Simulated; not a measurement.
# SmBa2SbO6, a composed functional: a self-consistent calculation at fixed positions

Program: an electronic-structure code (development build), plane waves with its own PAW datasets. The cell is strained, with displaced atoms. It was generated, and needn't be a real material.

## Input

Lengths are in Å, energies in eV and positions fractional. Keys for the starting density, mixing and convergence are left out.

```yaml
crystal:
  lattice:
    - [-0.033613, 4.449271, 4.451812]
    - [4.403125, 0.03201, 4.386189]
    - [4.394949, 4.375473, 0.040186]
  atoms:
    - { symbol: Sm, position: [0.49645, 0.484419, 0.512209] }
    - { symbol: Ba, position: [0.245281, 0.254919, 0.24892] }
    - { symbol: Ba, position: [0.730451, 0.761091, 0.756592] }
    - { symbol: Sb, position: [0.008667, 0.003854, 0.006231] }
    - { symbol: O, position: [0.774334, 0.246138, 0.228234] }
    - { symbol: O, position: [0.240845, 0.751163, 0.240562] }
    - { symbol: O, position: [0.238475, 0.78044, 0.758573] }
    - { symbol: O, position: [0.742319, 0.247345, 0.78677] }
    - { symbol: O, position: [0.242561, 0.239509, 0.764435] }
    - { symbol: O, position: [0.756898, 0.76869, 0.224315] }
kpoints:
  mp_grid: { grid: [4, 4, 4], shift: [0.5, 0.0, 0.0] }
magnetization:
  spin_polarized: false
scf:
  occupations: { method: fermi_dirac }
  lower_state_search: "off"
hamiltonian:
  pseudopotentials: { kind: paw }
  xc:
    exchange: { pbe: { weight: 1.0, kappa: 0.908, mu: 0.2115 } }
    correlation: lyp
basis:
  ecutwfc: 420
```

## Result

- Free energy: -29997.1737 eV per cell, -2999.7174 eV per atom (its zero depends on the PAW datasets)
- Energy extrapolated to zero smearing: -29996.9108 eV per cell
- Valence electrons: 87
- k-points at the start of the run: 32
- Spin: not polarised

Electrons near each atom are the smooth valence density's integral over a sphere (radii in Å: Sm 1.40, Ba 1.40, Sb 1.40, O 0.95). The spheres may overlap, only waves up to 11 Å⁻¹ are summed, and the values aren't ionic charges.

| Atom | Electrons |
|---|---|
| Sm 1 | 13.80 |
| Ba 2 | 7.31 |
| Ba 3 | 7.31 |
| Sb 4 | 13.39 |
| O 5 | 5.66 |
| O 6 | 5.66 |
| O 7 | 5.64 |
| O 8 | 5.63 |
| O 9 | 5.69 |
| O 10 | 5.61 |

Long-wave Fourier components of the smooth valence density, as its integral over the cell times exp(-iG·r), in electrons:

| h k l | d, Å | Re | Im |
|---|---|---|---|
| 1 0 0 | 5.152 | 0.63 | -0.97 |
| 1 1 1 | 5.100 | 2.08 | -1.96 |
| 0 1 0 | 5.050 | 2.11 | -1.58 |
| 0 0 1 | 5.037 | 3.88 | 0.43 |
| 0 1 1 | 4.416 | 22.0 | 0.01 |
| 1 1 0 | 4.398 | 21.8 | -0.24 |
| 1 0 1 | 4.395 | 21.9 | -1.57 |
| 2 1 1 | 3.147 | 15.9 | -1.82 |
| 1 -1 0 | 3.130 | 16.1 | -0.63 |
| 1 0 -1 | 3.125 | 16.0 | 3.80 |
| 1 2 1 | 3.107 | 15.9 | 1.14 |
| 1 1 2 | 3.101 | 16.2 | 0.07 |
| 0 1 -1 | 3.072 | 15.8 | 0.02 |
| 2 0 1 | 2.678 | 0.06 | -0.96 |

This state isn't known to be the ground state.
